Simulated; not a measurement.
# Ag2Gd2, a composed functional: a self-consistent calculation at fixed positions

Program: an electronic-structure code (development build), plane waves with its own PAW datasets. The cell is strained, with displaced atoms. It was generated, and needn't be a real material.

## Input

Lengths are in Å, energies in eV and positions fractional. Keys for the starting density, mixing and convergence are left out.

```yaml
crystal:
  lattice:
    - [7.306253, -0.056203, 0.003655]
    - [-0.028102, 3.695522, -0.05377]
    - [0.001828, -0.05377, 3.812614]
  atoms:
    - { symbol: Ag, position: [0.000876, 0.995453, 0.99335] }
    - { symbol: Ag, position: [0.482897, 0.990117, 0.000403] }
    - { symbol: Gd, position: [0.245188, 0.506391, 0.504431], spin: 7.0 }
    - { symbol: Gd, position: [0.755473, 0.505916, 0.478824], spin: 7.0 }
kpoints:
  mp_grid: { grid: [2, 3, 3], shift: [0, 0, 0] }
magnetization:
  spin_polarized: true
scf:
  occupations: { method: fermi_dirac }
hamiltonian:
  pseudopotentials: { kind: paw }
  xc: { exchange: pbe, correlation: pbe, exx: { coeff: 0.166 } }
basis:
  ecutwfc: 420
```

## Result

The hybrid ran on the mesh above. Its free energy and density were then corrected to a 3×5×5 mesh, by adding the change that a PBE run showed between the two meshes.

- Free energy: -33851.3269 eV per cell, -8462.8317 eV per atom (its zero depends on the PAW datasets)
- Valence electrons: 74
- k-points at the start of the run: 10
- Spin: collinear
- Total spin moment of the cell: about 15.7 μB

Electrons near each atom are the smooth valence density's integral over a sphere (radii in Å: Ag 1.40, Gd 1.40). The spheres may overlap, only waves up to 11 Å⁻¹ are summed, and the values aren't ionic charges. The spin moments are the program's own, from other spheres that don't overlap.

| Atom | Electrons | Spin moment, μB |
|---|---|---|
| Ag 1 | 18.11 | 0.11 |
| Ag 2 | 18.08 | 0.11 |
| Gd 3 | 15.62 | 7.32 |
| Gd 4 | 15.61 | 7.44 |

Long-wave Fourier components of the smooth valence density, as its integral over the cell times exp(-iG·r), in electrons:

| h k l | d, Å | Re | Im |
|---|---|---|---|
| 1 0 0 | 7.306 | 1.14 | -1.98 |
| 0 0 1 | 3.811 | 4.72 | -0.72 |
| 0 1 0 | 3.694 | 4.66 | 2.25 |
| 2 0 0 | 3.653 | 4.36 | 3.01 |
| 1 0 1 | 3.380 | 1.14 | -0.88 |
| 1 0 -1 | 3.378 | -2.49 | -2.01 |
| 1 -1 0 | 3.317 | -0.74 | -1.12 |
| 1 1 0 | 3.276 | -0.49 | -1.95 |
| 0 1 -1 | 2.691 | 41.7 | -1.10 |
| 2 0 1 | 2.638 | 40.8 | 3.64 |
| 2 0 -1 | 2.636 | 40.5 | 0.82 |
| 2 -1 0 | 2.618 | 40.5 | 1.90 |
| 0 1 1 | 2.615 | 40.6 | 1.72 |
| 2 1 0 | 2.578 | 39.7 | 2.48 |

This state isn't known to be the ground state.
